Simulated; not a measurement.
# RbTe6Au, HSE06: a self-consistent calculation at fixed positions

Program: an electronic-structure code (development build), plane waves with its own PAW datasets. The cell is a crystal's, with a point defect. It was generated, and needn't be a real material.

## Input

Lengths are in Å, energies in eV and positions fractional. Keys for the starting density, mixing and convergence are left out.

```yaml
crystal:
  lattice:
    - [4.889235, 2.854577, 3.193356]
    - [-4.858423, 2.803836, 3.191025]
    - [-0.028537, -5.500719, 3.052244]
  atoms:
    - { symbol: Rb, position: [0.510354, 0.501538, 0.527809] }
    - { symbol: Te, position: [0.998479, 0.011255, 0.965451] }
    - { symbol: Au, position: [0.255826, 0.258355, 0.946746] }
    - { symbol: Te, position: [0.929257, 0.284699, 0.30288] }
    - { symbol: Te, position: [0.268632, 0.94365, 0.276395] }
    - { symbol: Te, position: [0.052641, 0.728481, 0.698915] }
    - { symbol: Te, position: [0.736786, 0.712346, 0.034667] }
    - { symbol: Te, position: [0.700467, 0.032174, 0.723283] }
kpoints:
  mp_grid: { grid: [2, 2, 2], shift: [0, 0, 0] }
magnetization:
  spin_polarized: false
scf:
  occupations: { method: fermi_dirac, width: 0.1344 }
hamiltonian:
  pseudopotentials: { kind: paw }
  xc: hse06
basis:
  ecutwfc: 420
```

## Result

The hybrid ran on the mesh above. Its free energy and density were then corrected to a 3×3×3 mesh, by adding the change that a PBE run showed between the two meshes.

- Free energy: -58318.7925 eV per cell, -7289.8491 eV per atom (its zero depends on the PAW datasets)
- Valence electrons: 124
- k-points at the start of the run: 8
- Spin: not polarised

Electrons near each atom are the smooth valence density's integral over a sphere (radii in Å: Rb 1.40, Te 1.40, Au 1.40). The spheres may overlap, only waves up to 11 Å⁻¹ are summed, and the values aren't ionic charges.

| Atom | Electrons |
|---|---|
| Rb 1 | 7.50 |
| Te 2 | 15.30 |
| Au 3 | 18.10 |
| Te 4 | 14.07 |
| Te 5 | 14.14 |
| Te 6 | 14.25 |
| Te 7 | 14.14 |
| Te 8 | 14.36 |

Long-wave Fourier components of the smooth valence density, as its integral over the cell times exp(-iG·r), in electrons:

| h k l | d, Å | Re | Im |
|---|---|---|---|
| 1 0 0 | 6.349 | 24.6 | -1.55 |
| 0 1 0 | 6.315 | 24.1 | -2.04 |
| 0 0 1 | 6.141 | 22.1 | 6.68 |
| 1 -1 0 | 4.874 | 21.4 | -2.61 |
| 1 0 -1 | 4.845 | 17.8 | -2.90 |
| 0 1 -1 | 4.802 | 21.0 | -7.21 |
| 1 1 0 | 4.164 | -2.07 | -3.24 |
| 0 1 1 | 4.089 | 2.89 | -0.48 |
| 1 0 1 | 4.080 | 2.37 | -3.15 |
| 1 1 -1 | 3.857 | 23.8 | 0.45 |
| 1 -1 -1 | 3.832 | 37.1 | -6.94 |
| 1 -1 1 | 3.804 | 32.6 | 6.90 |
| 2 0 0 | 3.174 | -11.6 | -3.17 |
| 0 2 0 | 3.157 | -8.92 | -0.76 |

This state isn't known to be the ground state.
